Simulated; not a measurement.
# Re4Pd4Si4, a composed functional: a self-consistent calculation at fixed positions

Program: an electronic-structure code (development build), plane waves with its own PAW datasets. The cell is a known structure type with other elements put in, then strained and with its atoms displaced. It was generated, and needn't be a real material.

## Input

Lengths are in Å, energies in eV and positions fractional. Keys for the starting density, mixing and convergence are left out.

```yaml
crystal:
  lattice:
    - [6.416898, 0.024738, -0.008763]
    - [0.014729, 3.724277, 0.039747]
    - [-0.010055, 0.0766, 7.33269]
  atoms:
    - { symbol: Re, position: [0.006308, 0.227175, 0.171733] }
    - { symbol: Re, position: [0.481697, 0.723108, 0.664141] }
    - { symbol: Re, position: [0.551361, 0.183992, 0.345264] }
    - { symbol: Re, position: [0.994196, 0.725756, 0.831478] }
    - { symbol: Pd, position: [0.146281, 0.298542, 0.563375] }
    - { symbol: Pd, position: [0.377942, 0.69689, 0.046911] }
    - { symbol: Pd, position: [0.651115, 0.236008, 0.930365] }
    - { symbol: Pd, position: [0.858113, 0.758952, 0.417079] }
    - { symbol: Si, position: [0.764253, 0.219884, 0.615575] }
    - { symbol: Si, position: [0.744697, 0.805452, 0.134965] }
    - { symbol: Si, position: [0.278515, 0.238379, 0.916341] }
    - { symbol: Si, position: [0.245553, 0.617173, 0.351128] }
kpoints:
  mp_grid: { grid: [3, 5, 3], shift: [0.0, 0.5, 0.5] }
magnetization:
  spin_polarized: false
scf:
  occupations: { method: fermi_dirac }
  lower_state_search: "off"
hamiltonian:
  pseudopotentials: { kind: paw }
  xc: { exchange: { pbe: 0.39, rpbe: 0.61 }, correlation: lyp }
basis:
  ecutwfc: 420
```

## Result

- Free energy: -73897.7887 eV per cell, -6158.1491 eV per atom (its zero depends on the PAW datasets)
- Energy extrapolated to zero smearing: -73897.6141 eV per cell
- Valence electrons: 148
- k-points at the start of the run: 23
- Spin: not polarised

Electrons near each atom are the smooth valence density's integral over a sphere (radii in Å: Re 1.40, Pd 1.40, Si 1.40). The spheres may overlap, only waves up to 11 Å⁻¹ are summed, and the values aren't ionic charges.

| Atom | Electrons |
|---|---|
| Re 1 | 13.72 |
| Re 2 | 13.46 |
| Re 3 | 13.71 |
| Re 4 | 13.42 |
| Pd 5 | 17.76 |
| Pd 6 | 17.97 |
| Pd 7 | 17.79 |
| Pd 8 | 17.92 |
| Si 9 | 4.03 |
| Si 10 | 4.45 |
| Si 11 | 4.35 |
| Si 12 | 4.28 |

Long-wave Fourier components of the smooth valence density, as its integral over the cell times exp(-iG·r), in electrons:

| h k l | d, Å | Re | Im |
|---|---|---|---|
| 0 0 1 | 7.331 | 0.26 | -0.59 |
| 1 0 0 | 6.417 | -0.62 | 4.31 |
| 1 0 -1 | 4.835 | -17.2 | 2.47 |
| 1 0 1 | 4.822 | -6.82 | -3.01 |
| 0 1 0 | 3.724 | -4.46 | -0.13 |
| 0 0 2 | 3.666 | 17.2 | 5.24 |
| 0 1 1 | 3.349 | -7.99 | -5.64 |
| 0 1 -1 | 3.292 | 6.76 | 6.73 |
| 1 1 0 | 3.232 | 0.11 | 8.62 |
| 1 -1 0 | 3.210 | -3.26 | 11.6 |
| 2 0 0 | 3.208 | 18.7 | -2.12 |
| 1 0 -2 | 3.187 | 21.4 | -4.11 |
| 1 0 2 | 3.179 | -31.8 | -2.89 |
| 1 1 1 | 2.976 | 32.2 | -0.35 |

This state isn't known to be the ground state.
